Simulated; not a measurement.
# InNSc3, PBE: a self-consistent calculation at fixed positions

Program: an electronic-structure code (development build), plane waves with its own PAW datasets. The cell is strained, with displaced atoms. It was generated, and needn't be a real material.

## Input

Lengths are in Å, energies in eV and positions fractional. Keys for the starting density, mixing and convergence are left out.

```yaml
crystal:
  lattice:
    - [4.301862, -0.061434, -0.049725]
    - [-0.061434, 4.328103, 0.013892]
    - [-0.049725, 0.013892, 4.352725]
  atoms:
    - { symbol: In, position: [0.990149, 0.002735, 0.996714] }
    - { symbol: "N", position: [0.489529, 0.490232, 0.502433] }
    - { symbol: Sc, position: [0.51399, 0.503098, 0.987522] }
    - { symbol: Sc, position: [0.011663, 0.505747, 0.514047] }
    - { symbol: Sc, position: [0.489035, 0.995921, 0.508022] }
kpoints:
  mp_grid: { grid: [4, 4, 4], shift: [0.5, 0.5, 0.5] }
magnetization:
  spin_polarized: false
scf:
  occupations: { method: fermi_dirac }
  lower_state_search: "off"
hamiltonian:
  pseudopotentials: { kind: paw }
  xc: pbe
basis:
  ecutwfc: 420
```

## Result

- Free energy: -12394.3984 eV per cell, -2478.8797 eV per atom (its zero depends on the PAW datasets)
- Energy extrapolated to zero smearing: -12394.3562 eV per cell
- Valence electrons: 51
- k-points at the start of the run: 32
- Spin: not polarised

Electrons near each atom are the smooth valence density's integral over a sphere (radii in Å: In 1.40, N 1.02, Sc 1.40). The spheres may overlap, only waves up to 11 Å⁻¹ are summed, and the values aren't ionic charges.

| Atom | Electrons |
|---|---|
| In 1 | 11.78 |
| N 2 | 5.03 |
| Sc 3 | 9.88 |
| Sc 4 | 9.93 |
| Sc 5 | 9.89 |

Long-wave Fourier components of the smooth valence density, as its integral over the cell times exp(-iG·r), in electrons:

| h k l | d, Å | Re | Im |
|---|---|---|---|
| 0 0 1 | 4.352 | -2.54 | 2.06 |
| 0 1 0 | 4.327 | -2.53 | 0.24 |
| 1 0 0 | 4.300 | -2.52 | -0.11 |
| 1 0 -1 | 3.094 | 4.89 | 2.38 |
| 1 -1 0 | 3.094 | 4.83 | 0.16 |
| 0 1 1 | 3.077 | 4.79 | -0.84 |
| 0 1 -1 | 3.059 | 4.84 | 0.46 |
| 1 0 1 | 3.024 | 4.80 | 2.01 |
| 1 1 0 | 3.007 | 4.71 | 0.21 |
| 1 -1 -1 | 2.547 | 19.6 | 0.29 |
| 1 -1 1 | 2.497 | 19.3 | 0.00 |
| 1 1 -1 | 2.488 | 19.1 | -0.60 |
| 1 1 1 | 2.461 | 18.9 | -0.87 |
| 0 0 2 | 2.176 | 21.3 | -0.42 |

This state isn't known to be the ground state.
